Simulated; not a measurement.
# Cr2F6B2, r2SCAN: a self-consistent calculation at fixed positions

Program: an electronic-structure code (development build), plane waves with its own PAW datasets. The cell is a known structure type with other elements put in, then strained and with its atoms displaced. It was generated, and needn't be a real material.

## Input

Lengths are in Å, energies in eV and positions fractional. Keys for the starting density, mixing and convergence are left out.

```yaml
crystal:
  lattice:
    - [2.394591, 4.246416, -0.166527]
    - [-2.510897, 4.313566, 0.007954]
    - [-0.142211, -2.948289, 5.132937]
  atoms:
    - { symbol: Cr, position: [0.946284, 0.040767, 0.009839] }
    - { symbol: Cr, position: [0.549392, 0.501068, 0.510606] }
    - { symbol: F, position: [0.943175, 0.249862, 0.765813] }
    - { symbol: F, position: [0.524474, 0.016083, 0.738012] }
    - { symbol: F, position: [0.212928, 0.539348, 0.753903] }
    - { symbol: F, position: [0.020422, 0.737351, 0.233307] }
    - { symbol: F, position: [0.484624, 0.081766, 0.258776] }
    - { symbol: F, position: [0.740861, 0.440932, 0.208004] }
    - { symbol: B, position: [0.232952, 0.265469, 0.7828] }
    - { symbol: B, position: [0.74167, 0.747332, 0.248173] }
kpoints:
  mp_grid: { grid: [5, 4, 4], shift: [0.5, 0.5, 0.5] }
magnetization:
  spin_polarized: false
scf:
  occupations: { method: fermi_dirac }
  lower_state_search: "off"
hamiltonian:
  pseudopotentials: { kind: paw }
  xc: r2scan
total_charge: -1
basis:
  ecutwfc: 500
```

## Result

- Free energy: -11914.8586 eV per cell, -1191.4859 eV per atom (its zero depends on the PAW datasets)
- Energy extrapolated to zero smearing: -11914.7181 eV per cell
- Valence electrons: 77
- k-points at the start of the run: 40
- Spin: not polarised

Electrons near each atom are the smooth valence density's integral over a sphere (radii in Å: Cr 1.40, F 0.96, B 1.15). The spheres may overlap, only waves up to 11 Å⁻¹ are summed, and the values aren't ionic charges.

| Atom | Electrons |
|---|---|
| Cr 1 | 13.80 |
| Cr 2 | 13.41 |
| F 3 | 6.91 |
| F 4 | 6.92 |
| F 5 | 6.86 |
| F 6 | 6.89 |
| F 7 | 6.83 |
| F 8 | 6.91 |
| B 9 | 5.16 |
| B 10 | 4.66 |

Long-wave Fourier components of the smooth valence density, as its integral over the cell times exp(-iG·r), in electrons:

| h k l | d, Å | Re | Im |
|---|---|---|---|
| 0 0 1 | 5.068 | 2.74 | 0.18 |
| 0 1 0 | 4.189 | -1.27 | -7.00 |
| 1 1 -1 | 4.159 | 0.46 | 3.74 |
| 1 0 0 | 3.963 | 0.63 | 8.83 |
| 1 0 -1 | 3.805 | 11.9 | 0.90 |
| 0 1 -1 | 3.676 | 9.83 | -2.71 |
| 1 1 0 | 3.667 | 11.3 | 2.22 |
| 0 1 1 | 2.913 | 23.4 | -3.71 |
| 1 1 -2 | 2.897 | 26.6 | -3.54 |
| 1 0 1 | 2.710 | 26.3 | 1.40 |
| 1 0 -2 | 2.562 | -4.06 | 4.23 |
| 0 0 2 | 2.534 | -12.7 | -4.21 |
| 1 2 -1 | 2.495 | 5.19 | -3.42 |
| 1 -1 0 | 2.447 | 1.30 | -0.62 |

This state isn't known to be the ground state.
